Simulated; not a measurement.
# RbScS2, a composed functional: a self-consistent calculation at fixed positions

Program: an electronic-structure code (development build), plane waves with its own PAW datasets. The cell is strained, with displaced atoms. It was generated, and needn't be a real material.

## Input

Lengths are in Å, energies in eV and positions fractional. Keys for the starting density, mixing and convergence are left out.

```yaml
crystal:
  lattice:
    - [1.943473, 3.339422, 0.00926]
    - [-1.83305, 3.275669, 0.052722]
    - [-0.122509, -2.134463, 7.52319]
  atoms:
    - { symbol: Rb, position: [0.005423, 0.051998, 0.002626] }
    - { symbol: Sc, position: [0.513722, 0.526179, 0.536998] }
    - { symbol: S, position: [0.269613, 0.191523, 0.689355] }
    - { symbol: S, position: [0.723257, 0.815948, 0.27868] }
kpoints:
  mp_grid: { grid: [3, 3, 1], shift: [0, 0, 0] }
magnetization:
  spin_polarized: false
scf:
  occupations: { method: fermi_dirac, width: 0.0782 }
hamiltonian:
  pseudopotentials: { kind: paw }
  xc: { exchange: pbe, correlation: pbe, exx: { coeff: 0.264 } }
basis:
  ecutwfc: 420
```

## Result

The hybrid ran on the mesh above. Its free energy and density were then corrected to a 6×6×3 mesh, by adding the change that a PBE run showed between the two meshes.

- Free energy: -7217.9603 eV per cell, -1804.4901 eV per atom (its zero depends on the PAW datasets)
- Valence electrons: 32
- k-points at the start of the run: 5
- Spin: not polarised

Electrons near each atom are the smooth valence density's integral over a sphere (radii in Å: Rb 1.40, Sc 1.40, S 1.32). The spheres may overlap, only waves up to 11 Å⁻¹ are summed, and the values aren't ionic charges.

| Atom | Electrons |
|---|---|
| Rb 1 | 7.54 |
| Sc 2 | 9.44 |
| S 3 | 5.56 |
| S 4 | 5.29 |

Long-wave Fourier components of the smooth valence density, as its integral over the cell times exp(-iG·r), in electrons:

| h k l | d, Å | Re | Im |
|---|---|---|---|
| 0 0 1 | 7.541 | -4.75 | 1.66 |
| 0 0 2 | 3.771 | 5.64 | -4.66 |
| 1 0 0 | 3.286 | -2.88 | 0.36 |
| 1 1 -1 | 3.262 | -2.02 | -1.43 |
| 0 1 0 | 3.212 | 0.22 | -0.47 |
| 1 0 -1 | 3.201 | 5.56 | 1.32 |
| 1 1 0 | 3.190 | 4.74 | -3.21 |
| 0 1 -1 | 3.083 | 4.88 | -0.24 |
| 1 0 1 | 2.854 | 14.4 | -1.43 |
| 0 1 1 | 2.842 | 12.9 | -3.21 |
| 1 1 -2 | 2.830 | 13.9 | -0.96 |
| 1 0 -2 | 2.694 | 1.12 | -2.61 |
| 1 1 1 | 2.694 | 0.52 | 1.53 |
| 0 1 -2 | 2.594 | -1.33 | -2.74 |

This state isn't known to be the ground state.
